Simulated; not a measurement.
# CdN2Br2, HSE06 with spin-orbit coupling: a self-consistent calculation at fixed positions

Program: an electronic-structure code (development build), plane waves with its own PAW datasets. The cell is a known structure type with other elements put in, at an estimated volume. It was generated, and needn't be a real material.

## Input

Lengths are in Å, energies in eV and positions fractional. Keys for the starting density, mixing and convergence are left out.

```yaml
crystal:
  lattice:
    - [4.236222, 4.293594, 0.0]
    - [4.236222, -4.293594, 0.0]
    - [0.0, 0.0, -4.101838]
  atoms:
    - { symbol: Cd, position: [0.0, 0.0, 0.0] }
    - { symbol: "N", position: [0.25, 0.75, 0.0] }
    - { symbol: "N", position: [0.75, 0.25, 0.0] }
    - { symbol: Br, position: [0.226, 0.226, 0.5] }
    - { symbol: Br, position: [0.774, 0.774, 0.5] }
kpoints:
  mp_grid: { grid: [2, 2, 3], shift: [0, 0, 0] }
magnetization:
  noncollinear: true
  spin_orbit: true
scf:
  occupations: { method: fermi_dirac }
hamiltonian:
  pseudopotentials: { kind: paw_fr }
  xc: hse06
basis:
  ecutwfc: 420
```

## Result

The hybrid ran on the mesh above. Its free energy and density were then corrected to a 3×3×5 mesh, by adding the change that a PBE run showed between the two meshes.

- Free energy: -14580.7803 eV per cell, -2916.1561 eV per atom (its zero depends on the PAW datasets)
- Valence electrons: 44
- k-points at the start of the run: 6
- Spin: spinor wavefunctions, with every site's spin moment under 0.01 μB

Electrons near each atom are the smooth valence density's integral over a sphere (radii in Å: Cd 1.40, N 1.02, Br 1.40). The spheres may overlap, only waves up to 11 Å⁻¹ are summed, and the values aren't ionic charges.

| Atom | Electrons |
|---|---|
| Cd 1 | 18.76 |
| N 2 | 4.17 |
| N 3 | 4.17 |
| Br 4 | 5.94 |
| Br 5 | 5.94 |

Long-wave Fourier components of the smooth valence density, as its integral over the cell times exp(-iG·r), in electrons:

| h k l | d, Å | Re | Im |
|---|---|---|---|
| 0 1 0 | 6.031 | 19.4 | 0.00 |
| 1 0 0 | 6.031 | 19.4 | 0.00 |
| 1 -1 0 | 4.294 | 17.0 | 0.00 |
| 1 1 0 | 4.236 | 15.4 | 0.00 |
| 0 0 1 | 4.102 | 14.8 | 0.00 |
| 0 1 1 | 3.392 | 13.3 | 0.00 |
| 0 1 -1 | 3.392 | 13.3 | 0.00 |
| 1 0 1 | 3.392 | 13.3 | 0.00 |
| 1 0 -1 | 3.392 | 13.3 | 0.00 |
| 0 2 0 | 3.015 | 1.75 | 0.00 |
| 2 0 0 | 3.015 | 1.75 | 0.00 |
| 1 -1 1 | 2.966 | 1.52 | 0.00 |
| 1 -1 -1 | 2.966 | 1.52 | 0.00 |
| 1 1 1 | 2.947 | 24.8 | 0.00 |

A later search on this cell and these settings reached a lower state, so the state above isn't the ground state.
